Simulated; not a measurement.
# HoBr2, PBE: a self-consistent calculation at fixed positions

Program: an electronic-structure code (development build), plane waves with its own PAW datasets. The cell is a known structure type with other elements put in, then strained and with its atoms displaced. It was generated, and needn't be a real material.

## Input

Lengths are in Å, energies in eV and positions fractional. Keys for the starting density, mixing and convergence are left out.

```yaml
crystal:
  lattice:
    - [4.06683, -0.003033, 0.007336]
    - [-2.036042, 3.535444, 0.016947]
    - [0.013435, -2.318036, 6.550747]
  atoms:
    - { symbol: Ho, position: [0.042498, 0.060543, 0.008454] }
    - { symbol: Br, position: [0.264906, 0.545197, 0.759955] }
    - { symbol: Br, position: [0.742695, 0.508625, 0.265317] }
kpoints:
  mp_grid: { grid: [5, 5, 3], shift: [0.5, 0.0, 0.5] }
magnetization:
  spin_polarized: false
scf:
  occupations: { method: fermi_dirac }
  lower_state_search: "off"
hamiltonian:
  pseudopotentials: { kind: paw }
  xc: pbe
basis:
  ecutwfc: 420
```

## Result

- Free energy: -16889.0834 eV per cell, -5629.6945 eV per atom (its zero depends on the PAW datasets)
- Energy extrapolated to zero smearing: -16888.7320 eV per cell
- Valence electrons: 35
- k-points at the start of the run: 38
- Spin: not polarised

Electrons near each atom are the smooth valence density's integral over a sphere (radii in Å: Ho 1.40, Br 1.40). The spheres may overlap, only waves up to 11 Å⁻¹ are summed, and the values aren't ionic charges.

| Atom | Electrons |
|---|---|
| Ho 1 | 19.02 |
| Br 2 | 6.15 |
| Br 3 | 6.15 |

Long-wave Fourier components of the smooth valence density, as its integral over the cell times exp(-iG·r), in electrons:

| h k l | d, Å | Re | Im |
|---|---|---|---|
| 0 0 1 | 6.564 | 18.4 | -0.98 |
| 1 -1 0 | 3.474 | 14.5 | 1.63 |
| 1 0 0 | 3.473 | 13.8 | -3.93 |
| 0 1 -1 | 3.471 | 15.0 | -4.88 |
| 0 1 0 | 3.338 | 6.82 | -4.29 |
| 1 -1 1 | 3.318 | 7.72 | 0.43 |
| 1 0 -1 | 3.307 | 7.44 | -3.48 |
| 0 0 2 | 3.282 | 7.81 | -0.47 |
| 1 0 1 | 2.877 | 17.9 | -4.72 |
| 1 -1 -1 | 2.871 | 18.3 | 3.38 |
| 0 1 -2 | 2.855 | 18.0 | -3.64 |
| 0 1 1 | 2.646 | 10.8 | -5.14 |
| 1 -1 2 | 2.624 | 12.7 | 0.08 |
| 1 0 -2 | 2.614 | 12.6 | -1.95 |

This state isn't known to be the ground state.
